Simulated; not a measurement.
# Pb2Ni3S2, r2SCAN: a self-consistent calculation at fixed positions

Program: an electronic-structure code (development build), plane waves with its own PAW datasets. The cell is strained, with displaced atoms. It was generated, and needn't be a real material.

## Input

Lengths are in Å, energies in eV and positions fractional. Keys for the starting density, mixing and convergence are left out.

```yaml
crystal:
  lattice:
    - [2.504824, -1.819209, -4.352895]
    - [-0.157011, 3.378717, -4.357223]
    - [2.840829, 1.8319, 4.554169]
  atoms:
    - { symbol: Pb, position: [0.029011, 0.998059, 0.038216] }
    - { symbol: Pb, position: [0.504899, 0.467798, 0.525209] }
    - { symbol: Ni, position: [0.48735, 0.938364, 0.435246] }
    - { symbol: Ni, position: [0.957126, 0.523155, 0.444477] }
    - { symbol: Ni, position: [0.995401, 0.008936, 0.515515] }
    - { symbol: S, position: [0.307674, 0.270207, 0.809808] }
    - { symbol: S, position: [0.687386, 0.716835, 0.118484] }
kpoints:
  mp_grid: { grid: [4, 4, 4], shift: [0.0, 0.5, 0.5] }
magnetization:
  spin_polarized: true
scf:
  occupations: { method: fermi_dirac }
hamiltonian:
  pseudopotentials: { kind: paw }
  xc: r2scan
basis:
  ecutwfc: 500
```

## Result

- Free energy: -43190.3685 eV per cell, -6170.0526 eV per atom (its zero depends on the PAW datasets)
- Energy extrapolated to zero smearing: -43190.3192 eV per cell
- Valence electrons: 94
- k-points at the start of the run: 32
- Spin: collinear, with every site's spin moment under 0.01 μB

Electrons near each atom are the smooth valence density's integral over a sphere (radii in Å: Pb 1.40, Ni 1.38, S 1.32). The spheres may overlap, only waves up to 11 Å⁻¹ are summed, and the values aren't ionic charges.

| Atom | Electrons |
|---|---|
| Pb 1 | 12.10 |
| Pb 2 | 12.07 |
| Ni 3 | 18.01 |
| Ni 4 | 17.94 |
| Ni 5 | 17.87 |
| S 6 | 5.42 |
| S 7 | 5.62 |

Long-wave Fourier components of the smooth valence density, as its integral over the cell times exp(-iG·r), in electrons:

| h k l | d, Å | Re | Im |
|---|---|---|---|
| 0 1 0 | 4.778 | 13.7 | 5.38 |
| 0 0 1 | 4.596 | -40.7 | -9.90 |
| 1 1 -1 | 4.410 | 15.4 | -6.12 |
| 1 0 0 | 4.397 | 12.0 | 1.77 |
| 1 0 -1 | 4.168 | -4.10 | -2.31 |
| 0 1 -1 | 3.946 | -5.68 | -0.67 |
| 1 1 0 | 3.714 | -1.33 | -9.27 |
| 0 1 1 | 2.910 | 8.18 | -5.18 |
| 1 -1 0 | 2.904 | 7.12 | -3.39 |
| 1 1 -2 | 2.828 | 5.78 | 18.0 |
| 1 2 -1 | 2.743 | 3.48 | 13.6 |
| 1 0 1 | 2.667 | 2.69 | -3.86 |
| 2 1 -1 | 2.653 | 3.85 | -1.95 |
| 1 -1 -1 | 2.571 | 11.2 | -9.36 |

This state isn't known to be the ground state.
